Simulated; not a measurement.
# Co4I8, r2SCAN: a self-consistent calculation at fixed positions

Program: an electronic-structure code (development build), plane waves with its own PAW datasets. The cell is a slab in vacuum. It was generated, and needn't be a real material.

## Input

Lengths are in Å, energies in eV and positions fractional. Keys for the starting density, mixing and convergence are left out.

```yaml
crystal:
  lattice:
    - [8.002477, 0.0, 0.0]
    - [3.201562, -6.400719, 0.0]
    - [0.0, 0.0, 23.97528899]
  atoms:
    - { symbol: Co, position: [0.956815, 0.766514, 0.38383929] }
    - { symbol: Co, position: [0.86062, 0.324576, 0.46389402] }
    - { symbol: Co, position: [0.78619, 0.859114, 0.54642043] }
    - { symbol: Co, position: [0.705153, 0.402119, 0.6250222] }
    - { symbol: I, position: [0.185608, 0.029936, 0.39651777] }
    - { symbol: I, position: [0.110066, 0.557224, 0.48259744] }
    - { symbol: I, position: [0.026619, 0.074736, 0.55795085] }
    - { symbol: I, position: [0.930299, 0.643261, 0.6454683] }
    - { symbol: I, position: [0.708759, 0.563476, 0.3545317] }
    - { symbol: I, position: [0.648599, 0.104178, 0.44139312] }
    - { symbol: I, position: [0.5569, 0.644906, 0.52616651] }
    - { symbol: I, position: [0.477741, 0.161832, 0.60369465] }
kpoints:
  mp_grid: { grid: [3, 3, 1], shift: [0.0, 0.0, 0.0] }
magnetization:
  spin_polarized: false
scf:
  occupations: { method: fermi_dirac }
  lower_state_search: "off"
hamiltonian:
  pseudopotentials: { kind: paw }
  xc: r2scan
efield:
  axis: 3
  dipole_correction: true
  amplitude: 0.189
basis:
  ecutwfc: 500
```

## Result

- Free energy: -80743.1683 eV per cell, -6728.5974 eV per atom (its zero depends on the PAW datasets)
- Energy extrapolated to zero smearing: -80742.8012 eV per cell
- Valence electrons: 204
- k-points at the start of the run: 5
- Spin: not polarised

Electrons near each atom are the smooth valence density's integral over a sphere (radii in Å: Co 1.39, I 1.40). The spheres may overlap, only waves up to 11 Å⁻¹ are summed, and the values aren't ionic charges.

| Atom | Electrons |
|---|---|
| Co 1 | 15.80 |
| Co 2 | 15.89 |
| Co 3 | 15.95 |
| Co 4 | 15.76 |
| I 5 | 15.00 |
| I 6 | 15.00 |
| I 7 | 15.00 |
| I 8 | 15.02 |
| I 9 | 15.01 |
| I 10 | 14.99 |
| I 11 | 14.99 |
| I 12 | 15.01 |

Long-wave Fourier components of the smooth valence density, as the integral over the cell of the density times exp(-iG·r), in electrons:

| h k l | d, Å | Re | Im |
|---|---|---|---|
| 0 0 1 | 23.975 | -169 | 2.51 |
| 0 0 2 | 11.988 | 86.7 | -3.53 |
| 0 0 3 | 7.992 | -4.40 | 2.76 |
| 1 0 0 | 7.157 | 28.9 | 57.6 |
| 1 0 1 | 6.858 | -30.4 | -53.5 |
| 1 0 -1 | 6.858 | -16.7 | -36.9 |
| 1 1 0 | 6.402 | -6.42 | -2.95 |
| 0 1 0 | 6.401 | -6.70 | 7.84 |
| 1 1 1 | 6.185 | -7.80 | -4.19 |
| 1 1 -1 | 6.185 | 12.7 | 5.39 |
| 0 1 1 | 6.184 | 9.86 | -9.20 |
| 0 1 -1 | 6.184 | -8.32 | 2.05 |
| 1 0 2 | 6.145 | 22.6 | 33.2 |
| 1 0 -2 | 6.145 | -0.16 | 1.04 |

This state isn't known to be the ground state. Spin polarisation was switched off, and a magnetic state may lie much lower.
